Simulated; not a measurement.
# Mo2Te4Sc5Sb5Pt10, PBEsol: a self-consistent calculation at fixed positions

Program: an electronic-structure code (development build), plane waves with its own PAW datasets. The cell is a stack of two films. It was generated, and needn't be a real material.

## Input

Lengths are in Å, energies in eV and positions fractional. Keys for the starting density, mixing and convergence are left out.

```yaml
crystal:
  lattice:
    - [3.966292, 0.037794, 0.019471]
    - [2.015875, 3.445769, 0.00501]
    - [0.170035, -0.047655, 34.485709]
  atoms:
    - { symbol: Mo, position: [0.371905, 0.264123, 0.218332] }
    - { symbol: Mo, position: [0.688451, 0.606901, 0.074501] }
    - { symbol: Te, position: [0.3907, 0.234979, 0.036153] }
    - { symbol: Te, position: [0.710111, 0.567803, 0.183255] }
    - { symbol: Te, position: [0.389777, 0.254579, 0.10762] }
    - { symbol: Te, position: [0.70699, 0.573662, 0.256433] }
    - { symbol: Sc, position: [0.986655, 0.117047, 0.41381] }
    - { symbol: Sc, position: [0.307457, 0.437846, 0.55062] }
    - { symbol: Sc, position: [0.697946, 0.743294, 0.688373] }
    - { symbol: Sc, position: [0.008251, 0.099965, 0.827599] }
    - { symbol: Sc, position: [0.351446, 0.432659, 0.964197] }
    - { symbol: Sb, position: [0.318051, 0.440702, 0.345935] }
    - { symbol: Sb, position: [0.644839, 0.758589, 0.482291] }
    - { symbol: Sb, position: [0.005189, 0.10949, 0.622408] }
    - { symbol: Sb, position: [0.328535, 0.474852, 0.75814] }
    - { symbol: Sb, position: [0.646056, 0.809017, 0.898015] }
    - { symbol: Pt, position: [0.675725, 0.74839, 0.381372] }
    - { symbol: Pt, position: [0.985042, 0.115241, 0.517326] }
    - { symbol: Pt, position: [0.375174, 0.441295, 0.656383] }
    - { symbol: Pt, position: [0.660788, 0.730403, 0.795102] }
    - { symbol: Pt, position: [0.013784, 0.097853, 0.935648] }
    - { symbol: Pt, position: [0.003489, 0.094019, 0.311899] }
    - { symbol: Pt, position: [0.332176, 0.420112, 0.450561] }
    - { symbol: Pt, position: [0.662324, 0.791543, 0.587492] }
    - { symbol: Pt, position: [0.01552, 0.076246, 0.727934] }
    - { symbol: Pt, position: [0.335329, 0.408975, 0.864955] }
kpoints:
  mp_grid: { grid: [5, 5, 1], shift: [0.0, 0.0, 0.5] }
magnetization:
  spin_polarized: false
scf:
  occupations: { method: fermi_dirac, width: 0.0228 }
  lower_state_search: "off"
hamiltonian:
  pseudopotentials: { kind: paw }
  xc: pbesol
basis:
  ecutwfc: 420
```

## Result

- Free energy: -203835.1826 eV per cell, -7839.8147 eV per atom (its zero depends on the PAW datasets)
- Energy extrapolated to zero smearing: -203835.1674 eV per cell
- Valence electrons: 402
- k-points at the start of the run: 13
- Spin: not polarised

Electrons near each atom are the smooth valence density's integral over a sphere (radii in Å: Mo 1.40, Te 1.40, Sc 1.40, Sb 1.40, Pt 1.40). The spheres may overlap, only waves up to 11 Å⁻¹ are summed, and the values aren't ionic charges.

| Atom | Electrons |
|---|---|
| Mo 1 | 13.07 |
| Mo 2 | 13.14 |
| Te 3 | 14.60 |
| Te 4 | 14.50 |
| Te 5 | 14.58 |
| Te 6 | 14.53 |
| Sc 7 | 10.17 |
| Sc 8 | 10.13 |
| Sc 9 | 10.13 |
| Sc 10 | 10.16 |
| Sc 11 | 10.04 |
| Sb 12 | 13.56 |
| Sb 13 | 13.67 |
| Sb 14 | 13.63 |
| Sb 15 | 13.77 |
| Sb 16 | 13.66 |
| Pt 17 | 17.44 |
| Pt 18 | 17.43 |
| Pt 19 | 17.49 |
| Pt 20 | 17.45 |
| Pt 21 | 17.45 |
| Pt 22 | 17.25 |
| Pt 23 | 17.45 |
| Pt 24 | 17.38 |
| Pt 25 | 17.49 |
| Pt 26 | 17.44 |

Long-wave Fourier components of the smooth valence density, as its integral over the cell times exp(-iG·r), in electrons:

| h k l | d, Å | Re | Im |
|---|---|---|---|
| 0 0 1 | 34.484 | -29.7 | 23.8 |
| 0 0 2 | 17.242 | -4.58 | 17.6 |
| 0 0 3 | 11.495 | -4.15 | -0.31 |
| 0 0 4 | 8.621 | -8.79 | -1.55 |
| 0 0 5 | 6.897 | -11.7 | -6.27 |
| 0 0 6 | 5.747 | -20.2 | -7.57 |
| 0 0 7 | 4.926 | -41.9 | -12.5 |
| 0 0 8 | 4.311 | -7.57 | 15.4 |
| 0 0 9 | 3.832 | -2.44 | 10.6 |
| 1 1 0 | 3.461 | -14.5 | -9.81 |
| 0 0 10 | 3.448 | -4.66 | -0.24 |
| 1 1 1 | 3.446 | -24.4 | 24.8 |
| 1 1 -1 | 3.441 | -2.98 | -9.30 |
| 0 1 0 | 3.426 | -26.1 | -23.3 |

This state isn't known to be the ground state.
